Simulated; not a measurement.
# B2N3Ce3Ni2, PBE: a self-consistent calculation at fixed positions

Program: an electronic-structure code (development build), plane waves with its own PAW datasets. The cell is strained, with displaced atoms. It was generated, and needn't be a real material.

## Input

Lengths are in Å, energies in eV and positions fractional. Keys for the starting density, mixing and convergence are left out.

```yaml
crystal:
  lattice:
    - [-0.038591, 3.434692, 0.05031]
    - [3.649594, -0.038591, 0.08036]
    - [1.577964, 1.555598, -10.252308]
  atoms:
    - { symbol: B, position: [0.201954, 0.205204, 0.60928] }
    - { symbol: B, position: [0.79902, 0.801907, 0.392734] }
    - { symbol: "N", position: [0.100455, 0.105395, 0.771816] }
    - { symbol: "N", position: [0.899138, 0.887035, 0.22983] }
    - { symbol: Ce, position: [0.371767, 0.378589, 0.252858] }
    - { symbol: Ce, position: [0.625923, 0.633873, 0.747074] }
    - { symbol: "N", position: [0.496016, 0.491744, 0.999701] }
    - { symbol: Ce, position: [0.998974, 0.994189, 0.999687] }
    - { symbol: Ni, position: [0.254294, 0.747777, 0.498022] }
    - { symbol: Ni, position: [0.747842, 0.25416, 0.50325] }
kpoints:
  mp_grid: { grid: [5, 5, 2], shift: [0.0, 0.0, 0.0] }
magnetization:
  spin_polarized: false
scf:
  occupations: { method: fermi_dirac }
  lower_state_search: "off"
hamiltonian:
  pseudopotentials: { kind: paw }
  xc: pbe
basis:
  ecutwfc: 420
```

## Result

- Free energy: -32880.4345 eV per cell, -3288.0434 eV per atom (its zero depends on the PAW datasets)
- Energy extrapolated to zero smearing: -32880.2509 eV per cell
- Valence electrons: 93
- k-points at the start of the run: 26
- Spin: not polarised

Electrons near each atom are the smooth valence density's integral over a sphere (radii in Å: B 1.15, N 1.02, Ce 1.40, Ni 1.38). The spheres may overlap, only waves up to 11 Å⁻¹ are summed, and the values aren't ionic charges.

| Atom | Electrons |
|---|---|
| B 1 | 3.09 |
| B 2 | 3.10 |
| N 3 | 4.93 |
| N 4 | 4.93 |
| Ce 5 | 9.46 |
| Ce 6 | 9.47 |
| N 7 | 4.77 |
| Ce 8 | 9.52 |
| Ni 9 | 18.25 |
| Ni 10 | 18.25 |

Long-wave Fourier components of the smooth valence density, as its integral over the cell times exp(-iG·r), in electrons:

| h k l | d, Å | Re | Im |
|---|---|---|---|
| 0 0 1 | 10.307 | -22.7 | 0.19 |
| 0 0 2 | 5.153 | 21.0 | -0.14 |
| 0 1 0 | 3.618 | 0.17 | 0.47 |
| 0 1 1 | 3.563 | 1.64 | 0.40 |
| 0 0 3 | 3.436 | -20.2 | 0.42 |
| 1 0 0 | 3.402 | 0.43 | -0.11 |
| 1 0 1 | 3.370 | 0.44 | -0.15 |
| 0 1 -1 | 3.282 | 2.99 | -0.38 |
| 0 1 2 | 3.163 | 0.42 | -0.23 |
| 1 0 -1 | 3.107 | 3.71 | -0.04 |
| 1 0 2 | 3.036 | 1.63 | 0.07 |
| 0 1 -2 | 2.794 | 2.87 | -0.47 |
| 1 0 -2 | 2.677 | 0.46 | -0.07 |
| 0 1 3 | 2.673 | 3.94 | -0.39 |

This state isn't known to be the ground state.
